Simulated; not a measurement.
# LaO5N3, PBE: a self-consistent calculation at fixed positions

Program: an electronic-structure code (development build), plane waves with its own PAW datasets. The cell is a crystal's, with a point defect. It was generated, and needn't be a real material.

## Input

Lengths are in Å, energies in eV and positions fractional. Keys for the starting density, mixing and convergence are left out.

```yaml
crystal:
  lattice:
    - [5.345839, 3.088245, 1.383834]
    - [-5.349467, 3.100045, 1.371442]
    - [0.008405, -6.18643, 1.373462]
  atoms:
    - { symbol: La, position: [0.285598, 0.266424, 0.294011] }
    - { symbol: O, position: [0.596298, 0.16471, 0.149213] }
    - { symbol: O, position: [0.134507, 0.555656, 0.127307] }
    - { symbol: O, position: [0.194074, 0.16996, 0.576369] }
    - { symbol: O, position: [0.633344, 0.871741, 0.87899] }
    - { symbol: O, position: [0.851568, 0.58629, 0.833593] }
    - { symbol: "N", position: [0.426725, 0.890317, 0.879743] }
    - { symbol: "N", position: [0.879626, 0.412323, 0.876506] }
    - { symbol: "N", position: [0.859823, 0.86588, 0.420186] }
kpoints:
  mp_grid: { grid: [5, 5, 5], shift: [0.0, 0.0, 0.0] }
magnetization:
  spin_polarized: true
scf:
  occupations: { method: fermi_dirac }
hamiltonian:
  pseudopotentials: { kind: paw }
  xc: pbe
total_charge: 1
basis:
  ecutwfc: 420
```

## Result

- Free energy: -10235.7437 eV per cell, -1137.3049 eV per atom (its zero depends on the PAW datasets)
- Energy extrapolated to zero smearing: -10235.6678 eV per cell
- Valence electrons: 55
- k-points at the start of the run: 63
- Spin: collinear
- Total spin moment of the cell: about 1.1 μB

Electrons near each atom are the smooth valence density's integral over a sphere (radii in Å: La 1.40, O 0.95, N 1.02). The spheres may overlap, only waves up to 11 Å⁻¹ are summed, and the values aren't ionic charges. The spin moments are the program's own, from other spheres that don't overlap.

| Atom | Electrons | Spin moment, μB |
|---|---|---|
| La 1 | 8.03 | 0.01 |
| O 2 | 6.08 | -0.01 |
| O 3 | 6.18 | -0.06 |
| O 4 | 5.51 | 0.14 |
| O 5 | 5.79 | -0.01 |
| O 6 | 5.89 | -0.05 |
| N 7 | 5.93 | -0.01 |
| N 8 | 6.29 | -0.06 |
| N 9 | 4.37 | 0.72 |

Long-wave Fourier components of the smooth valence density, as its integral over the cell times exp(-iG·r), in electrons:

| h k l | d, Å | Re | Im |
|---|---|---|---|
| 0 1 -1 | 5.361 | 4.99 | 6.39 |
| 1 0 -1 | 5.350 | 5.37 | 6.54 |
| 1 -1 0 | 5.348 | -1.04 | -1.10 |
| 1 0 0 | 3.774 | 0.95 | 0.57 |
| 0 0 1 | 3.771 | 8.22 | 0.62 |
| 0 1 0 | 3.770 | 1.04 | -2.94 |
| 1 1 -2 | 3.094 | -6.37 | 6.79 |
| 1 -2 1 | 3.092 | -8.49 | -1.56 |
| 1 -1 1 | 3.086 | -16.3 | -0.02 |
| 2 -1 -1 | 3.086 | -7.84 | 1.33 |
| 1 1 -1 | 3.086 | -19.6 | 4.53 |
| 1 -1 -1 | 3.078 | -17.5 | 4.12 |
| 0 2 -2 | 2.680 | 18.5 | 0.72 |
| 2 0 -2 | 2.675 | 17.8 | -1.68 |

This state isn't known to be the ground state.
